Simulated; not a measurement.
# Y4Ir4Bi2, PBE: a self-consistent calculation at fixed positions

Program: an electronic-structure code (development build), plane waves with its own PAW datasets. The cell is a known structure type with other elements put in, at an estimated volume. It was generated, and needn't be a real material.

## Input

Lengths are in Å, energies in eV and positions fractional. Keys for the starting density, mixing and convergence are left out.

```yaml
crystal:
  lattice:
    - [7.771686, 0.0, 0.0]
    - [0.0, 7.771686, 0.0]
    - [0.0, 0.0, 3.699553]
  atoms:
    - { symbol: "Y", position: [0.1734, 0.6734, 0.5] }
    - { symbol: "Y", position: [0.3266, 0.1734, 0.5] }
    - { symbol: "Y", position: [0.8266, 0.3266, 0.5] }
    - { symbol: "Y", position: [0.6734, 0.8266, 0.5] }
    - { symbol: Ir, position: [0.3749, 0.8749, 0.0] }
    - { symbol: Ir, position: [0.1251, 0.3749, 0.0] }
    - { symbol: Ir, position: [0.6251, 0.1251, 0.0] }
    - { symbol: Ir, position: [0.8749, 0.6251, 0.0] }
    - { symbol: Bi, position: [0.0, 0.0, 0.0] }
    - { symbol: Bi, position: [0.5, 0.5, 0.0] }
kpoints:
  mp_grid: { grid: [3, 3, 5], shift: [0.5, 0.5, 0.5] }
magnetization:
  spin_polarized: false
scf:
  occupations: { method: cold, width: 0.0837 }
  lower_state_search: "off"
hamiltonian:
  pseudopotentials: { kind: paw }
  xc: pbe
basis:
  ecutwfc: 420
```

## Result

- Free energy: -87934.7691 eV per cell, -8793.4769 eV per atom (its zero depends on the PAW datasets)
- Energy extrapolated to zero smearing: -87934.7667 eV per cell
- Valence electrons: 142
- k-points at the start of the run: 9
- Spin: not polarised

Electrons near each atom are the smooth valence density's integral over a sphere (radii in Å: Y 1.40, Ir 1.40, Bi 1.40). The spheres may overlap, only waves up to 11 Å⁻¹ are summed, and the values aren't ionic charges.

| Atom | Electrons |
|---|---|
| Y 1 | 8.97 |
| Y 2 | 8.97 |
| Y 3 | 8.97 |
| Y 4 | 8.97 |
| Ir 5 | 15.99 |
| Ir 6 | 15.99 |
| Ir 7 | 15.99 |
| Ir 8 | 15.99 |
| Bi 9 | 12.86 |
| Bi 10 | 12.86 |

Long-wave Fourier components of the smooth valence density, as its integral over the cell times exp(-iG·r), in electrons:

| h k l | d, Å | Re | Im |
|---|---|---|---|
| 1 1 0 | 5.495 | -12.1 | 0.00 |
| 1 -1 0 | 5.495 | -12.1 | 0.00 |
| 0 2 0 | 3.886 | 4.20 | 0.00 |
| 2 0 0 | 3.886 | 4.20 | 0.00 |
| 0 0 1 | 3.700 | 40.9 | 0.00 |
| 1 2 0 | 3.476 | 14.4 | 0.00 |
| 1 -2 0 | 3.476 | -14.4 | 0.00 |
| 2 1 0 | 3.476 | -14.4 | 0.00 |
| 2 -1 0 | 3.476 | 14.4 | 0.00 |
| 1 1 1 | 3.069 | 0.47 | 0.00 |
| 1 1 -1 | 3.069 | 0.47 | 0.00 |
| 1 -1 1 | 3.069 | 0.47 | 0.00 |
| 1 -1 -1 | 3.069 | 0.47 | 0.00 |
| 2 2 0 | 2.748 | 20.6 | 0.00 |

This state isn't known to be the ground state.
